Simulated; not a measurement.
# K2Li2S2O8, PBE: a self-consistent calculation at fixed positions

Program: an electronic-structure code (development build), plane waves with its own PAW datasets. The cell is a slab in vacuum. It was generated, and needn't be a real material.

## Input

Lengths are in Å, energies in eV and positions fractional. Keys for the starting density, mixing and convergence are left out.

```yaml
crystal:
  lattice:
    - [5.37576, 0.0, 0.0]
    - [2.714032, -4.638696, 0.0]
    - [0.0, 0.0, 19.149267]
  atoms:
    - { symbol: K, position: [0.998953, 0.996356, 0.043689] }
    - { symbol: K, position: [0.993733, 0.999967, 0.274299] }
    - { symbol: Li, position: [0.323065, 0.332674, 0.188661] }
    - { symbol: Li, position: [0.652883, 0.666349, 0.41699] }
    - { symbol: S, position: [0.325381, 0.330763, 0.370695] }
    - { symbol: S, position: [0.644711, 0.675886, 0.137703] }
    - { symbol: O, position: [0.335102, 0.325658, 0.295634] }
    - { symbol: O, position: [0.647222, 0.684428, 0.062596] }
    - { symbol: O, position: [0.067071, 0.359222, 0.39593] }
    - { symbol: O, position: [0.421796, 0.938294, 0.164208] }
    - { symbol: O, position: [0.355809, 0.574004, 0.395264] }
    - { symbol: O, position: [0.926968, 0.64761, 0.163204] }
    - { symbol: O, position: [0.580984, 0.051141, 0.394237] }
    - { symbol: O, position: [0.636356, 0.430254, 0.161261] }
kpoints:
  mp_grid: { grid: [4, 4, 1], shift: [0.0, 0.0, 0.0] }
magnetization:
  spin_polarized: false
scf:
  occupations: { method: fermi_dirac }
  lower_state_search: "off"
hamiltonian:
  pseudopotentials: { kind: paw }
  xc: pbe
basis:
  ecutwfc: 420
```

## Result

- Free energy: -9833.1123 eV per cell, -702.3652 eV per atom (its zero depends on the PAW datasets)
- Energy extrapolated to zero smearing: -9833.1120 eV per cell
- Valence electrons: 84
- k-points at the start of the run: 10
- Spin: not polarised

Electrons near each atom are the smooth valence density's integral over a sphere (radii in Å: K 1.40, Li 1.40, S 1.32, O 0.95). The spheres may overlap, only waves up to 11 Å⁻¹ are summed, and the values aren't ionic charges.

| Atom | Electrons |
|---|---|
| K 1 | 7.77 |
| K 2 | 7.78 |
| Li 3 | 3.20 |
| Li 4 | 3.10 |
| S 5 | 10.71 |
| S 6 | 10.92 |
| O 7 | 6.02 |
| O 8 | 5.99 |
| O 9 | 6.06 |
| O 10 | 6.07 |
| O 11 | 5.96 |
| O 12 | 5.90 |
| O 13 | 5.92 |
| O 14 | 6.04 |

Long-wave Fourier components of the smooth valence density, as its integral over the cell times exp(-iG·r), in electrons:

| h k l | d, Å | Re | Im |
|---|---|---|---|
| 0 0 1 | 19.149 | 4.23 | -58.4 |
| 0 0 2 | 9.575 | -7.07 | -0.89 |
| 0 0 3 | 6.383 | 1.87 | -24.5 |
| 0 0 4 | 4.787 | -21.7 | 5.90 |
| 1 1 0 | 4.663 | -5.09 | -0.07 |
| 1 0 0 | 4.640 | -5.58 | -0.47 |
| 0 1 0 | 4.639 | -3.31 | 1.03 |
| 1 1 1 | 4.530 | 7.92 | -7.75 |
| 1 1 -1 | 4.530 | 3.07 | -17.5 |
| 1 0 1 | 4.509 | 1.46 | 17.3 |
| 1 0 -1 | 4.509 | 6.76 | 7.52 |
| 0 1 1 | 4.508 | 3.48 | 16.5 |
| 0 1 -1 | 4.508 | 7.34 | 9.55 |
| 1 1 2 | 4.192 | -14.4 | -8.45 |

This state isn't known to be the ground state.
